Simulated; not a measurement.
# Cu2O2, r2SCAN: a self-consistent calculation at fixed positions

Program: an electronic-structure code (development build), plane waves with its own PAW datasets. The cell is a known structure type with other elements put in, at an estimated volume. It was generated, and needn't be a real material.

## Input

Lengths are in Å, energies in eV and positions fractional. Keys for the starting density, mixing and convergence are left out.

```yaml
crystal:
  lattice:
    - [4.32810208, 2.16405104, 2.16405104]
    - [2.16405104, 4.32810208, 2.16405104]
    - [2.16405104, 2.16405104, 4.32810208]
  atoms:
    - { symbol: Cu, position: [0.0, 0.0, 0.0], spin: 1.0 }
    - { symbol: Cu, position: [0.5, 0.5, 0.5], spin: 1.0 }
    - { symbol: O, position: [0.25, 0.25, 0.25] }
    - { symbol: O, position: [0.75, 0.75, 0.75] }
kpoints:
  mp_grid: { grid: [7, 7, 7], shift: [0.0, 0.0, 0.0] }
magnetization:
  spin_polarized: true
scf:
  occupations: { method: fermi_dirac }
hamiltonian:
  pseudopotentials: { kind: paw }
  xc: r2scan
basis:
  ecutwfc: 500
```

## Result

- Free energy: -14396.6512 eV per cell, -3599.1628 eV per atom (its zero depends on the PAW datasets)
- Energy extrapolated to zero smearing: -14396.6210 eV per cell
- Valence electrons: 50
- k-points at the start of the run: 44
- Spin: collinear
- Total spin moment of the cell: about 1.9 μB

Electrons near each atom are the smooth valence density's integral over a sphere (radii in Å: Cu 1.40, O 0.95). The spheres may overlap, only waves up to 11 Å⁻¹ are summed, and the values aren't ionic charges. The spin moments are the program's own, from other spheres that don't overlap.

| Atom | Electrons | Spin moment, μB |
|---|---|---|
| Cu 1 | 18.46 | 0.63 |
| Cu 2 | 18.46 | 0.63 |
| O 3 | 5.69 | 0.37 |
| O 4 | 5.69 | 0.37 |

Long-wave Fourier components of the smooth valence density, as its integral over the cell times exp(-iG·r), in electrons:

| h k l | d, Å | Re | Im |
|---|---|---|---|
| 0 1 1 | 2.499 | 18.7 | 0.00 |
| 1 0 1 | 2.499 | 18.7 | 0.00 |
| 1 1 0 | 2.499 | 18.7 | 0.00 |
| 2 2 2 | 2.499 | 18.7 | 0.00 |
| 1 1 2 | 2.164 | 30.8 | 0.00 |
| 1 2 1 | 2.164 | 30.8 | 0.00 |
| 2 1 1 | 2.164 | 30.8 | 0.00 |
| 0 1 -1 | 1.530 | 21.4 | 0.00 |
| 1 0 -1 | 1.530 | 21.4 | 0.00 |
| 1 -1 0 | 1.530 | 21.4 | 0.00 |
| 2 3 3 | 1.530 | 21.4 | 0.00 |
| 3 2 3 | 1.530 | 21.4 | 0.00 |
| 3 3 2 | 1.530 | 21.4 | 0.00 |
| 2 3 1 | 1.305 | 12.0 | 0.00 |

This state isn't known to be the ground state.
